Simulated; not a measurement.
# InAg3, PBE: a self-consistent calculation at fixed positions

Program: an electronic-structure code (development build), plane waves with its own PAW datasets. The cell is a slab in vacuum. It was generated, and needn't be a real material.

## Input

Lengths are in Å, energies in eV and positions fractional. Keys for the starting density, mixing and convergence are left out.

```yaml
crystal:
  lattice:
    - [4.23136, 0.0, 0.0]
    - [0.039686, -4.205581, 0.0]
    - [0.0, 0.0, 13.927294]
  atoms:
    - { symbol: In, position: [0.972579, 0.013832, 0.066308] }
    - { symbol: Ag, position: [0.999342, 0.559208, 0.236322] }
    - { symbol: Ag, position: [0.540239, 0.49215, 0.073101] }
    - { symbol: Ag, position: [0.449985, 0.968564, 0.235968] }
kpoints:
  mp_grid: { grid: [4, 4, 1], shift: [0.5, 0.0, 0.0] }
magnetization:
  spin_polarized: false
scf:
  occupations: { method: fermi_dirac }
  lower_state_search: "off"
hamiltonian:
  pseudopotentials: { kind: paw }
  xc: pbe
basis:
  ecutwfc: 420
```

## Result

- Free energy: -28367.7165 eV per cell, -7091.9291 eV per atom (its zero depends on the PAW datasets)
- Energy extrapolated to zero smearing: -28367.6953 eV per cell
- Valence electrons: 70
- k-points at the start of the run: 8
- Spin: not polarised

Electrons near each atom are the smooth valence density's integral over a sphere (radii in Å: In 1.40, Ag 1.40). The spheres may overlap, only waves up to 11 Å⁻¹ are summed, and the values aren't ionic charges.

| Atom | Electrons |
|---|---|
| In 1 | 11.36 |
| Ag 2 | 17.97 |
| Ag 3 | 17.97 |
| Ag 4 | 17.96 |

Long-wave Fourier components of the smooth valence density, as its integral over the cell times exp(-iG·r), in electrons:

| h k l | d, Å | Re | Im |
|---|---|---|---|
| 0 0 1 | 13.927 | 31.4 | -50.4 |
| 0 0 2 | 6.964 | -16.1 | -28.5 |
| 0 0 3 | 4.642 | -2.05 | 5.52 |
| 1 0 0 | 4.231 | -4.63 | 0.81 |
| 0 1 0 | 4.206 | -4.97 | 6.97 |
| 1 0 1 | 4.048 | -6.85 | 6.41 |
| 1 0 -1 | 4.048 | -2.34 | 2.47 |
| 0 1 1 | 4.026 | 2.89 | 1.45 |
| 0 1 -1 | 4.026 | -12.5 | -2.81 |
| 1 0 2 | 3.616 | -0.11 | 12.0 |
| 1 0 -2 | 3.616 | -6.45 | 2.94 |
| 0 1 2 | 3.600 | -3.18 | -4.12 |
| 0 1 -2 | 3.600 | -3.71 | -13.4 |
| 0 0 4 | 3.482 | 21.7 | -12.3 |

This state isn't known to be the ground state.
